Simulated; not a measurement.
# FeSrO3, HSE06: a self-consistent calculation at fixed positions

Program: an electronic-structure code (development build), plane waves with its own PAW datasets. The cell is a known structure type with other elements put in, at an estimated volume. It was generated, and needn't be a real material.

## Input

Lengths are in Å, energies in eV and positions fractional. Keys for the starting density, mixing and convergence are left out.

```yaml
crystal:
  lattice:
    - [4.082699, 0.0, 0.0]
    - [0.0, 4.082699, 0.0]
    - [0.0, 0.0, 4.082699]
  atoms:
    - { symbol: Fe, position: [0.0, 0.0, 0.0], spin: 4.0 }
    - { symbol: Sr, position: [0.5, 0.5, 0.5] }
    - { symbol: O, position: [0.5, 0.0, 0.0] }
    - { symbol: O, position: [0.0, 0.5, 0.0] }
    - { symbol: O, position: [0.0, 0.0, 0.5] }
kpoints:
  mp_grid: { grid: [3, 3, 3], shift: [0, 0, 0] }
magnetization:
  spin_polarized: true
scf:
  occupations: { method: fermi_dirac, width: 0.0625 }
hamiltonian:
  pseudopotentials: { kind: paw }
  xc: hse06
basis:
  ecutwfc: 420
```

## Result

The hybrid ran on the mesh above. Its free energy and density were then corrected to a 5×5×5 mesh, by adding the change that a PBE run showed between the two meshes.

- Free energy: -9729.2399 eV per cell, -1945.8480 eV per atom (its zero depends on the PAW datasets)
- Valence electrons: 44
- k-points at the start of the run: 4
- Spin: collinear
- Total spin moment of the cell: about 3.9 μB

Electrons near each atom are the smooth valence density's integral over a sphere (radii in Å: Fe 1.40, Sr 1.40, O 0.95). The spheres may overlap, only waves up to 11 Å⁻¹ are summed, and the values aren't ionic charges. The spin moments are the program's own, from other spheres that don't overlap.

| Atom | Electrons | Spin moment, μB |
|---|---|---|
| Fe 1 | 15.53 | 3.79 |
| Sr 2 | 7.93 | 0.00 |
| O 3 | 5.60 | -0.02 |
| O 4 | 5.60 | -0.02 |
| O 5 | 5.60 | -0.02 |

Long-wave Fourier components of the smooth valence density, as its integral over the cell times exp(-iG·r), in electrons:

| h k l | d, Å | Re | Im |
|---|---|---|---|
| 0 0 1 | 4.083 | 11.7 | 0.00 |
| 0 1 0 | 4.083 | 11.7 | 0.00 |
| 1 0 0 | 4.083 | 11.7 | 0.00 |
| 0 1 1 | 2.887 | 10.8 | 0.00 |
| 0 1 -1 | 2.887 | 10.8 | 0.00 |
| 1 0 1 | 2.887 | 10.8 | 0.00 |
| 1 0 -1 | 2.887 | 10.8 | 0.00 |
| 1 1 0 | 2.887 | 10.8 | 0.00 |
| 1 -1 0 | 2.887 | 10.8 | 0.00 |
| 1 1 1 | 2.357 | -4.80 | 0.00 |
| 1 1 -1 | 2.357 | -4.80 | 0.00 |
| 1 -1 1 | 2.357 | -4.80 | 0.00 |
| 1 -1 -1 | 2.357 | -4.80 | 0.00 |
| 0 0 2 | 2.041 | 20.1 | 0.00 |

This state isn't known to be the ground state. A hybrid can settle in a wrong state on a partly filled d or f shell, so these values are doubtful.
